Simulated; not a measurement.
# AmO2, PBE +U: a self-consistent calculation at fixed positions

Program: an electronic-structure code (development build), plane waves with its own PAW datasets. The cell is a known structure type with other elements put in, at an estimated volume. It was generated, and needn't be a real material.

## Input

Lengths are in Å, energies in eV and positions fractional. Keys for the starting density, mixing and convergence are left out.

```yaml
crystal:
  lattice:
    - [0.0, 2.70105296, 2.70105296]
    - [2.70105296, 0.0, 2.70105296]
    - [2.70105296, 2.70105296, 0.0]
  atoms:
    - { symbol: Am, position: [0.0, 0.0, 0.0], spin: 5.0 }
    - { symbol: O, position: [0.25, 0.25, 0.25] }
    - { symbol: O, position: [0.75, 0.75, 0.75] }
kpoints:
  mp_grid: { grid: [6, 6, 6], shift: [0.0, 0.0, 0.0] }
magnetization:
  spin_polarized: true
scf:
  occupations: { method: gaussian, width: 0.0992 }
hamiltonian:
  pseudopotentials: { kind: paw }
  xc: pbe
  hubbard:
    projectors: all-electron-ortho-atomic
    sites: [{ species: Am, l: f, u_eff: 2.13 }]
basis:
  ecutwfc: 420
```

## Result

- Free energy: -16752.4970 eV per cell, -5584.1657 eV per atom (its zero depends on the PAW datasets)
- Energy extrapolated to zero smearing: -16752.4920 eV per cell
- Valence electrons: 29
- k-points at the start of the run: 16
- Spin: collinear
- Total spin moment of the cell: about 5.0 μB

Electrons near each atom are the smooth valence density's integral over a sphere (radii in Å: Am 1.40, O 0.95). The spheres may overlap, only waves up to 11 Å⁻¹ are summed, and the values aren't ionic charges. The spin moments are the program's own, from other spheres that don't overlap.

| Atom | Electrons | Spin moment, μB |
|---|---|---|
| Am 1 | 14.41 | 4.98 |
| O 2 | 5.68 | -0.25 |
| O 3 | 5.68 | -0.25 |

Eigenvalues of the Hubbard occupation matrices (spin up; spin down):

- Am 1 5f: 0.24 0.85 0.85 0.85 0.98 0.98 0.98; 0.02 0.02 0.02 0.03 0.03 0.03 0.10

Long-wave Fourier components of the smooth valence density, as the integral over the cell of the density times exp(-iG·r), in electrons:

| h k l | d, Å | Re | Im |
|---|---|---|---|
| 0 0 1 | 3.119 | 8.95 | 0.00 |
| 0 1 0 | 3.119 | 8.95 | 0.00 |
| 1 0 0 | 3.119 | 8.95 | 0.00 |
| 1 1 1 | 3.119 | 8.95 | 0.00 |
| 0 1 1 | 2.701 | -0.86 | 0.00 |
| 1 0 1 | 2.701 | -0.86 | 0.00 |
| 1 1 0 | 2.701 | -0.86 | 0.00 |
| 0 1 -1 | 1.910 | 9.77 | 0.00 |
| 1 0 -1 | 1.910 | 9.77 | 0.00 |
| 1 1 2 | 1.910 | 9.77 | 0.00 |
| 1 2 1 | 1.910 | 9.77 | 0.00 |
| 1 -1 0 | 1.910 | 9.77 | 0.00 |
| 2 1 1 | 1.910 | 9.77 | 0.00 |
| 0 1 2 | 1.629 | 2.70 | 0.00 |

This state isn't known to be the ground state. An open f shell has many self-consistent states, and a run often ends in a higher one.
